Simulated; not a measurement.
# HoBi2BrO4, a composed functional: a self-consistent calculation at fixed positions

Program: an electronic-structure code (development build), plane waves with its own PAW datasets. The cell is a known structure type with other elements put in, at an estimated volume. It was generated, and needn't be a real material.

## Input

Lengths are in Å, energies in eV and positions fractional. Keys for the starting density, mixing and convergence are left out.

```yaml
crystal:
  lattice:
    - [3.86410736, 0.0, 0.0]
    - [0.0, 3.86410736, 0.0]
    - [0.0, 0.0, 9.16429082]
  atoms:
    - { symbol: Ho, position: [0.0, 0.0, 0.0] }
    - { symbol: Bi, position: [0.5, 0.5, 0.7282] }
    - { symbol: Bi, position: [0.5, 0.5, 0.2718] }
    - { symbol: Br, position: [0.0, 0.0, 0.5] }
    - { symbol: O, position: [0.5, 0.0, 0.853] }
    - { symbol: O, position: [0.0, 0.5, 0.853] }
    - { symbol: O, position: [0.5, 0.0, 0.147] }
    - { symbol: O, position: [0.0, 0.5, 0.147] }
kpoints:
  mp_grid: { grid: [5, 5, 2], shift: [0.0, 0.0, 0.0] }
magnetization:
  spin_polarized: false
scf:
  occupations: { method: fermi_dirac }
  lower_state_search: "off"
hamiltonian:
  pseudopotentials: { kind: paw }
  xc: { exchange: { slater: 0.82, rpbe: 0.18 }, correlation: pbe }
basis:
  ecutwfc: 420
```

## Result

- Free energy: -40092.5482 eV per cell, -5011.5685 eV per atom (its zero depends on the PAW datasets)
- Energy extrapolated to zero smearing: -40092.1734 eV per cell
- Valence electrons: 82
- k-points at the start of the run: 12
- Spin: not polarised

Electrons near each atom are the smooth valence density's integral over a sphere (radii in Å: Ho 1.40, Bi 1.40, Br 1.40, O 0.95). The spheres may overlap, only waves up to 11 Å⁻¹ are summed, and the values aren't ionic charges.

| Atom | Electrons |
|---|---|
| Ho 1 | 19.03 |
| Bi 2 | 12.74 |
| Bi 3 | 12.74 |
| Br 4 | 6.00 |
| O 5 | 5.62 |
| O 6 | 5.62 |
| O 7 | 5.62 |
| O 8 | 5.62 |

Long-wave Fourier components of the smooth valence density, as its integral over the cell times exp(-iG·r), in electrons:

| h k l | d, Å | Re | Im |
|---|---|---|---|
| 0 0 1 | 9.164 | 23.7 | 0.00 |
| 0 0 2 | 4.582 | -5.13 | 0.00 |
| 0 1 0 | 3.864 | 0.35 | 0.00 |
| 1 0 0 | 3.864 | 0.35 | 0.00 |
| 0 1 1 | 3.561 | 13.9 | 0.00 |
| 0 1 -1 | 3.561 | 13.9 | 0.00 |
| 1 0 1 | 3.561 | 13.9 | 0.00 |
| 1 0 -1 | 3.561 | 13.9 | 0.00 |
| 0 0 3 | 3.055 | 0.29 | 0.00 |
| 0 1 2 | 2.954 | 30.9 | 0.00 |
| 0 1 -2 | 2.954 | 30.9 | 0.00 |
| 1 0 2 | 2.954 | 30.9 | 0.00 |
| 1 0 -2 | 2.954 | 30.9 | 0.00 |
| 1 1 0 | 2.732 | 12.3 | 0.00 |

This state isn't known to be the ground state.
